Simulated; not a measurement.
# Sr2RhO4, PBE: a self-consistent calculation at fixed positions

Program: an electronic-structure code (development build), plane waves with its own PAW datasets. The cell is a known structure type with other elements put in, then strained and with its atoms displaced. It was generated, and needn't be a real material.

## Input

Lengths are in Å, energies in eV and positions fractional. Keys for the starting density, mixing and convergence are left out.

```yaml
crystal:
  lattice:
    - [0.000516, 3.791041, -0.002072]
    - [3.791246, 0.000516, 0.002152]
    - [1.892344, 1.899183, -6.226895]
  atoms:
    - { symbol: Sr, position: [0.336566, 0.359337, 0.291819] }
    - { symbol: Sr, position: [0.663493, 0.61179, 0.701036] }
    - { symbol: Rh, position: [0.029561, 0.95354, 0.010099] }
    - { symbol: O, position: [0.476436, 0.011075, 0.018938] }
    - { symbol: O, position: [0.010908, 0.495451, 0.983238] }
    - { symbol: O, position: [0.153108, 0.119043, 0.696599] }
    - { symbol: O, position: [0.81509, 0.81712, 0.340741] }
kpoints:
  mp_grid: { grid: [5, 5, 3], shift: [0.0, 0.5, 0.5] }
magnetization:
  spin_polarized: false
scf:
  occupations: { method: fermi_dirac }
  lower_state_search: "off"
hamiltonian:
  pseudopotentials: { kind: paw }
  xc: pbe
basis:
  ecutwfc: 420
```

## Result

- Free energy: -15763.5915 eV per cell, -2251.9416 eV per atom (its zero depends on the PAW datasets)
- Energy extrapolated to zero smearing: -15763.5274 eV per cell
- Valence electrons: 61
- k-points at the start of the run: 38
- Spin: not polarised

Electrons near each atom are the smooth valence density's integral over a sphere (radii in Å: Sr 1.40, Rh 1.40, O 0.95). The spheres may overlap, only waves up to 11 Å⁻¹ are summed, and the values aren't ionic charges.

| Atom | Electrons |
|---|---|
| Sr 1 | 8.16 |
| Sr 2 | 8.21 |
| Rh 3 | 17.64 |
| O 4 | 5.88 |
| O 5 | 5.83 |
| O 6 | 5.67 |
| O 7 | 5.67 |

Long-wave Fourier components of the smooth valence density, as the integral over the cell of the density times exp(-iG·r), in electrons:

| h k l | d, Å | Re | Im |
|---|---|---|---|
| 0 0 1 | 6.227 | 16.7 | -0.52 |
| 0 1 0 | 3.628 | 9.22 | 3.45 |
| 1 0 1 | 3.628 | 9.68 | -3.20 |
| 0 1 1 | 3.626 | 10.9 | 0.83 |
| 1 0 0 | 3.626 | 10.8 | -2.78 |
| 0 0 2 | 3.114 | 5.79 | -0.56 |
| 0 1 -1 | 2.801 | 8.65 | 1.85 |
| 1 0 2 | 2.801 | 8.53 | -0.56 |
| 0 1 2 | 2.798 | 9.31 | 0.70 |
| 1 0 -1 | 2.798 | 9.73 | -5.13 |
| 1 1 1 | 2.681 | 17.5 | 2.75 |
| 1 -1 0 | 2.680 | 16.3 | -6.46 |
| 1 -1 1 | 2.463 | -3.17 | -4.33 |
| 1 1 0 | 2.463 | -3.94 | -0.34 |

This state isn't known to be the ground state.
